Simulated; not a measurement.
# O6PtNa2H6, r2SCAN: a self-consistent calculation at fixed positions

Program: an electronic-structure code (development build), plane waves with its own PAW datasets. The cell is a slab in vacuum. It was generated, and needn't be a real material.

## Input

Lengths are in Å, energies in eV and positions fractional. Keys for the starting density, mixing and convergence are left out.

```yaml
crystal:
  lattice:
    - [6.120396, 0.0, 0.0]
    - [-0.208478, 5.007994, 0.0]
    - [0.0, 0.0, 21.34015798]
  atoms:
    - { symbol: O, position: [0.915088, 0.273709, 0.47985561] }
    - { symbol: O, position: [0.322863, 0.24854, 0.39831008] }
    - { symbol: O, position: [0.374232, 0.309402, 0.57481007] }
    - { symbol: O, position: [0.672273, 0.791562, 0.56965052] }
    - { symbol: O, position: [0.756813, 0.751891, 0.41666189] }
    - { symbol: O, position: [0.218818, 0.791275, 0.4711379] }
    - { symbol: Pt, position: [0.037401, 0.000454, 0.40208184] }
    - { symbol: Na, position: [0.534145, 0.011485, 0.48581247] }
    - { symbol: Na, position: [0.035496, 0.052383, 0.56255077] }
    - { symbol: H, position: [0.017112, 0.428564, 0.48889126] }
    - { symbol: H, position: [0.82334, 0.455577, 0.60168992] }
    - { symbol: H, position: [0.295175, 0.437404, 0.59460797] }
    - { symbol: H, position: [0.55267, 0.622625, 0.56003606] }
    - { symbol: H, position: [0.762193, 0.59719, 0.43876398] }
    - { symbol: H, position: [0.288654, 0.609263, 0.45151369] }
kpoints:
  mp_grid: { grid: [3, 4, 1], shift: [0.5, 0.0, 0.0] }
magnetization:
  spin_polarized: false
scf:
  occupations: { method: fermi_dirac }
  lower_state_search: "off"
hamiltonian:
  pseudopotentials: { kind: paw }
  xc: r2scan
efield:
  axis: 3
  dipole_correction: true
basis:
  ecutwfc: 500
```

## Result

- Free energy: -19009.8413 eV per cell, -1267.3228 eV per atom (its zero depends on the PAW datasets)
- Energy extrapolated to zero smearing: -19009.6608 eV per cell
- Valence electrons: 78
- k-points at the start of the run: 7
- Spin: not polarised

Electrons near each atom are the smooth valence density's integral over a sphere (radii in Å: O 0.95, Pt 1.40, Na 1.40, H 0.66). The spheres may overlap, only waves up to 11 Å⁻¹ are summed, and the values aren't ionic charges.

| Atom | Electrons |
|---|---|
| O 1 | 5.71 |
| O 2 | 5.36 |
| O 3 | 5.77 |
| O 4 | 5.52 |
| O 5 | 5.82 |
| O 6 | 5.64 |
| Pt 7 | 16.57 |
| Na 8 | 8.37 |
| Na 9 | 8.29 |
| H 10 | 0.98 |
| H 11 | 0.39 |
| H 12 | 1.20 |
| H 13 | 0.74 |
| H 14 | 1.21 |
| H 15 | 0.75 |

Long-wave Fourier components of the smooth valence density, as its integral over the cell times exp(-iG·r), in electrons:

| h k l | d, Å | Re | Im |
|---|---|---|---|
| 0 0 1 | 21.340 | -69.5 | -10.0 |
| 0 0 2 | 10.670 | 47.2 | 15.5 |
| 0 0 3 | 7.113 | -19.1 | -14.2 |
| 1 0 0 | 6.115 | 11.8 | -4.58 |
| 1 0 1 | 5.878 | -12.0 | -4.03 |
| 1 0 -1 | 5.878 | -7.16 | 11.1 |
| 0 0 4 | 5.335 | -5.40 | 7.60 |
| 1 0 2 | 5.306 | 7.54 | 11.0 |
| 1 0 -2 | 5.306 | 0.39 | -12.9 |
| 0 1 0 | 5.008 | 26.0 | -2.51 |
| 0 1 1 | 4.875 | -21.9 | -5.26 |
| 0 1 -1 | 4.875 | -24.2 | 9.17 |
| 1 0 3 | 4.637 | -0.12 | -13.4 |
| 1 0 -3 | 4.637 | 5.63 | 9.63 |

This state isn't known to be the ground state.
